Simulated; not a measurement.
# Au4Sr2Si4, PBE: a self-consistent calculation at fixed positions

Program: an electronic-structure code (development build), plane waves with its own PAW datasets. The cell is a slab in vacuum. It was generated, and needn't be a real material.

## Input

Lengths are in Å, energies in eV and positions fractional. Keys for the starting density, mixing and convergence are left out.

```yaml
crystal:
  lattice:
    - [6.216894, 0.0, 0.0]
    - [1.767231, 4.017764, 0.0]
    - [0.0, 0.0, 24.51177608]
  atoms:
    - { symbol: Au, position: [0.581544, 0.702475, 0.40642683] }
    - { symbol: Au, position: [0.930779, 0.570007, 0.57740571] }
    - { symbol: Au, position: [0.781963, 0.13102, 0.47273283] }
    - { symbol: Au, position: [0.164179, 0.025316, 0.6532279] }
    - { symbol: Sr, position: [0.07321, 0.003523, 0.3467721] }
    - { symbol: Sr, position: [0.358031, 0.837099, 0.51733002] }
    - { symbol: Si, position: [0.440669, 0.326174, 0.41585444] }
    - { symbol: Si, position: [0.740319, 0.19537, 0.58999353] }
    - { symbol: Si, position: [0.963938, 0.604716, 0.47013289] }
    - { symbol: Si, position: [0.314003, 0.43619, 0.63082634] }
kpoints:
  mp_grid: { grid: [3, 5, 1], shift: [0.0, 0.0, 0.0] }
magnetization:
  spin_polarized: false
scf:
  occupations: { method: cold, width: 0.0328 }
  lower_state_search: "off"
hamiltonian:
  pseudopotentials: { kind: paw }
  xc: pbe
efield:
  axis: 3
  dipole_correction: true
basis:
  ecutwfc: 420
```

## Result

- Free energy: -62228.7055 eV per cell, -6222.8706 eV per atom (its zero depends on the PAW datasets)
- Energy extrapolated to zero smearing: -62228.7049 eV per cell
- Valence electrons: 112
- k-points at the start of the run: 8
- Spin: not polarised

Electrons near each atom are the smooth valence density's integral over a sphere (radii in Å: Au 1.40, Sr 1.40, Si 1.40). The spheres may overlap, only waves up to 11 Å⁻¹ are summed, and the values aren't ionic charges.

| Atom | Electrons |
|---|---|
| Au 1 | 18.12 |
| Au 2 | 17.98 |
| Au 3 | 18.20 |
| Au 4 | 17.87 |
| Sr 5 | 7.94 |
| Sr 6 | 8.06 |
| Si 7 | 3.75 |
| Si 8 | 3.22 |
| Si 9 | 3.66 |
| Si 10 | 3.33 |

Long-wave Fourier components of the smooth valence density, as its integral over the cell times exp(-iG·r), in electrons:

| h k l | d, Å | Re | Im |
|---|---|---|---|
| 0 0 1 | 24.512 | -90.4 | 5.93 |
| 0 0 2 | 12.256 | 40.9 | -4.93 |
| 0 0 3 | 8.171 | 3.54 | -3.38 |
| 0 0 4 | 6.128 | -20.8 | 12.2 |
| 1 0 0 | 5.691 | 12.9 | 7.47 |
| 1 0 1 | 5.543 | 5.52 | 2.09 |
| 1 0 -1 | 5.543 | -21.2 | -28.1 |
| 1 0 2 | 5.162 | -19.7 | -1.35 |
| 1 0 -2 | 5.162 | 14.9 | 47.5 |
| 0 0 5 | 4.902 | 13.3 | -14.0 |
| 1 0 3 | 4.670 | 18.8 | -0.05 |
| 1 0 -3 | 4.670 | -3.09 | -49.6 |
| 1 0 4 | 4.170 | -5.72 | -4.52 |
| 1 0 -4 | 4.170 | -1.94 | 29.2 |

This state isn't known to be the ground state.
